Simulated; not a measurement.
# O4S4Hg6, a composed functional: a self-consistent calculation at fixed positions

Program: an electronic-structure code (development build), plane waves with its own PAW datasets. The cell is a known structure type with other elements put in, then strained and with its atoms displaced. It was generated, and needn't be a real material.

## Input

Lengths are in Å, energies in eV and positions fractional. Keys for the starting density, mixing and convergence are left out.

```yaml
crystal:
  lattice:
    - [-3.993145, 3.854872, 3.976699]
    - [3.913027, -3.966551, 4.00826]
    - [4.176626, 4.150031, -4.088378]
  atoms:
    - { symbol: O, position: [0.071124, 0.09288, 0.077664] }
    - { symbol: O, position: [0.493936, 0.948022, 0.394946] }
    - { symbol: O, position: [0.415588, 0.472897, 0.972287] }
    - { symbol: O, position: [0.007682, 0.407395, 0.494277] }
    - { symbol: S, position: [0.556038, 0.554336, 0.585407] }
    - { symbol: S, position: [0.526331, 0.040264, 0.940115] }
    - { symbol: S, position: [0.935341, 0.50202, 0.986615] }
    - { symbol: S, position: [0.988497, 0.924654, 0.489601] }
    - { symbol: Hg, position: [0.27261, 0.571897, 0.331088] }
    - { symbol: Hg, position: [0.724636, 0.882813, 0.160361] }
    - { symbol: Hg, position: [0.30431, 0.268029, 0.542777] }
    - { symbol: Hg, position: [0.165013, 0.757846, 0.913077] }
    - { symbol: Hg, position: [0.564544, 0.327427, 0.250683] }
    - { symbol: Hg, position: [0.94277, 0.186462, 0.754718] }
kpoints:
  mp_grid: { grid: [3, 3, 3], shift: [0.0, 0.0, 0.0] }
magnetization:
  spin_polarized: false
scf:
  occupations: { method: fermi_dirac }
  lower_state_search: "off"
hamiltonian:
  pseudopotentials: { kind: paw }
  xc: { exchange: r2scan, correlation: pbesol }
basis:
  ecutwfc: 500
```

## Result

- Free energy: -88950.4367 eV per cell, -6353.6026 eV per atom (its zero depends on the PAW datasets)
- Energy extrapolated to zero smearing: -88950.2190 eV per cell
- Valence electrons: 168
- k-points at the start of the run: 14
- Spin: not polarised

Electrons near each atom are the smooth valence density's integral over a sphere (radii in Å: O 0.95, S 1.32, Hg 1.40). The spheres may overlap, only waves up to 11 Å⁻¹ are summed, and the values aren't ionic charges.

| Atom | Electrons |
|---|---|
| O 1 | 5.41 |
| O 2 | 5.41 |
| O 3 | 5.43 |
| O 4 | 5.41 |
| S 5 | 6.10 |
| S 6 | 5.41 |
| S 7 | 5.54 |
| S 8 | 5.56 |
| Hg 9 | 18.66 |
| Hg 10 | 18.60 |
| Hg 11 | 18.96 |
| Hg 12 | 18.57 |
| Hg 13 | 18.62 |
| Hg 14 | 18.67 |

Long-wave Fourier components of the smooth valence density, as its integral over the cell times exp(-iG·r), in electrons:

| h k l | d, Å | Re | Im |
|---|---|---|---|
| 0 0 1 | 5.817 | 0.16 | -17.2 |
| 1 0 -1 | 5.734 | 0.69 | -18.6 |
| 0 1 -1 | 5.728 | 3.48 | 16.9 |
| 0 1 0 | 5.626 | -5.72 | -14.6 |
| 1 0 0 | 5.574 | -1.68 | -19.3 |
| 1 -1 0 | 5.560 | 9.43 | 20.8 |
| 1 -1 -1 | 4.041 | -14.0 | -1.08 |
| 1 -1 1 | 3.998 | -14.7 | -10.2 |
| 1 1 -1 | 3.991 | -14.2 | -5.06 |
| 1 0 -2 | 3.376 | -21.4 | -28.2 |
| 0 1 -2 | 3.362 | 14.3 | 23.3 |
| 1 1 -2 | 3.344 | -16.4 | -25.9 |
| 0 1 1 | 3.300 | 21.5 | 28.7 |
| 1 0 1 | 3.278 | 16.6 | 40.6 |

This state isn't known to be the ground state.
